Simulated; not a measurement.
# OsF6K, a composed functional: a self-consistent calculation at fixed positions

Program: an electronic-structure code (development build), plane waves with its own PAW datasets. The cell is a slab in vacuum. It was generated, and needn't be a real material.

## Input

Lengths are in Å, energies in eV and positions fractional. Keys for the starting density, mixing and convergence are left out.

```yaml
crystal:
  lattice:
    - [5.206547, 0.0, 0.0]
    - [-0.69962, 4.940072, 0.0]
    - [0.0, 0.0, 12.469405]
  atoms:
    - { symbol: Os, position: [0.970853, 0.965076, 0.076936] }
    - { symbol: F, position: [0.682839, 0.740795, 0.085996] }
    - { symbol: F, position: [0.9675, 0.500199, 0.367614] }
    - { symbol: F, position: [0.663714, 0.930119, 0.346733] }
    - { symbol: F, position: [0.283058, 0.233926, 0.019587] }
    - { symbol: F, position: [0.845009, 0.182925, 0.141457] }
    - { symbol: F, position: [0.153102, 0.808769, 0.170738] }
    - { symbol: K, position: [0.428149, 0.367301, 0.259667] }
kpoints:
  mp_grid: { grid: [4, 4, 1], shift: [0.5, 0.0, 0.0] }
magnetization:
  spin_polarized: true
scf:
  occupations: { method: fermi_dirac }
hamiltonian:
  pseudopotentials: { kind: paw }
  xc: { exchange: r2scan, correlation: pbesol }
basis:
  ecutwfc: 500
```

## Result

- Free energy: -17814.4810 eV per cell, -2226.8101 eV per atom (its zero depends on the PAW datasets)
- Energy extrapolated to zero smearing: -17814.4624 eV per cell
- Valence electrons: 67
- k-points at the start of the run: 8
- Spin: collinear
- Total spin moment of the cell: about 3.0 μB

Electrons near each atom are the smooth valence density's integral over a sphere (radii in Å: Os 1.40, F 0.96, K 1.40). The spheres may overlap, only waves up to 11 Å⁻¹ are summed, and the values aren't ionic charges. The spin moments are the program's own, from other spheres that don't overlap.

| Atom | Electrons | Spin moment, μB |
|---|---|---|
| Os 1 | 16.80 | 0.62 |
| F 2 | 6.86 | 0.16 |
| F 3 | 6.47 | 0.58 |
| F 4 | 6.53 | 0.45 |
| F 5 | 6.69 | 0.10 |
| F 6 | 7.12 | 0.11 |
| F 7 | 6.83 | 0.08 |
| K 8 | 7.78 | 0.00 |

Long-wave Fourier components of the smooth valence density, as its integral over the cell times exp(-iG·r), in electrons:

| h k l | d, Å | Re | Im |
|---|---|---|---|
| 0 0 1 | 12.469 | 24.5 | -42.2 |
| 0 0 2 | 6.235 | 1.92 | -16.5 |
| 1 0 0 | 5.155 | 12.3 | 5.73 |
| 0 1 0 | 4.940 | 12.1 | 0.54 |
| 1 0 1 | 4.764 | 14.3 | -8.32 |
| 1 0 -1 | 4.764 | 3.54 | 3.30 |
| 0 1 1 | 4.593 | 16.3 | -5.65 |
| 0 1 -1 | 4.593 | 12.8 | 4.12 |
| 0 0 3 | 4.157 | 7.38 | -20.9 |
| 1 0 2 | 3.973 | 7.04 | -9.99 |
| 1 0 -2 | 3.973 | 7.31 | 10.5 |
| 0 1 2 | 3.872 | 10.6 | -14.2 |
| 0 1 -2 | 3.872 | 4.27 | 14.0 |
| 1 -1 0 | 3.846 | 14.9 | 2.64 |

This state isn't known to be the ground state.
